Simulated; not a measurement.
# InPt2, r2SCAN: a self-consistent calculation at fixed positions

Program: an electronic-structure code (development build), plane waves with its own PAW datasets. The cell is a crystal's, with a point defect. It was generated, and needn't be a real material.

## Input

Lengths are in Å, energies in eV and positions fractional. Keys for the starting density, mixing and convergence are left out.

```yaml
crystal:
  lattice:
    - [0.06832, 3.206332, 3.21892]
    - [3.221189, -0.038745, 3.325985]
    - [3.116606, 3.208814, 0.065838]
  atoms:
    - { symbol: In, position: [0.988354, 0.01517, 0.030432] }
    - { symbol: Pt, position: [0.210326, 0.276694, 0.260304] }
    - { symbol: Pt, position: [0.739379, 0.731594, 0.798951] }
kpoints:
  mp_grid: { grid: [5, 5, 5], shift: [0.5, 0.0, 0.0] }
magnetization:
  spin_polarized: false
scf:
  occupations: { method: fermi_dirac, width: 0.0122 }
  lower_state_search: "off"
hamiltonian:
  pseudopotentials: { kind: paw }
  xc: r2scan
basis:
  ecutwfc: 500
```

## Result

- Free energy: -30685.6279 eV per cell, -10228.5426 eV per atom (its zero depends on the PAW datasets)
- Energy extrapolated to zero smearing: -30685.6276 eV per cell
- Valence electrons: 49
- k-points at the start of the run: 63
- Spin: not polarised

Electrons near each atom are the smooth valence density's integral over a sphere (radii in Å: In 1.40, Pt 1.40). The spheres may overlap, only waves up to 11 Å⁻¹ are summed, and the values aren't ionic charges.

| Atom | Electrons |
|---|---|
| In 1 | 11.58 |
| Pt 2 | 16.82 |
| Pt 3 | 16.82 |

Long-wave Fourier components of the smooth valence density, as its integral over the cell times exp(-iG·r), in electrons:

| h k l | d, Å | Re | Im |
|---|---|---|---|
| 0 1 0 | 3.791 | 5.21 | -0.76 |
| 1 1 1 | 3.731 | 6.80 | -1.78 |
| 0 0 1 | 3.627 | 11.5 | -2.22 |
| 1 0 0 | 3.625 | 10.9 | 0.99 |
| 1 1 0 | 3.236 | -14.9 | -3.25 |
| 1 0 1 | 3.227 | -14.7 | -0.32 |
| 0 1 1 | 3.131 | -14.6 | 2.53 |
| 1 2 1 | 2.314 | 21.5 | -3.03 |
| 0 1 -1 | 2.299 | 20.9 | 3.01 |
| 2 1 1 | 2.271 | 21.0 | 0.82 |
| 1 -1 0 | 2.259 | 20.4 | 3.72 |
| 1 1 2 | 2.235 | 19.7 | -5.77 |
| 1 0 -1 | 2.192 | 19.2 | 6.44 |
| 1 2 0 | 1.984 | 7.02 | -0.31 |

This state isn't known to be the ground state.
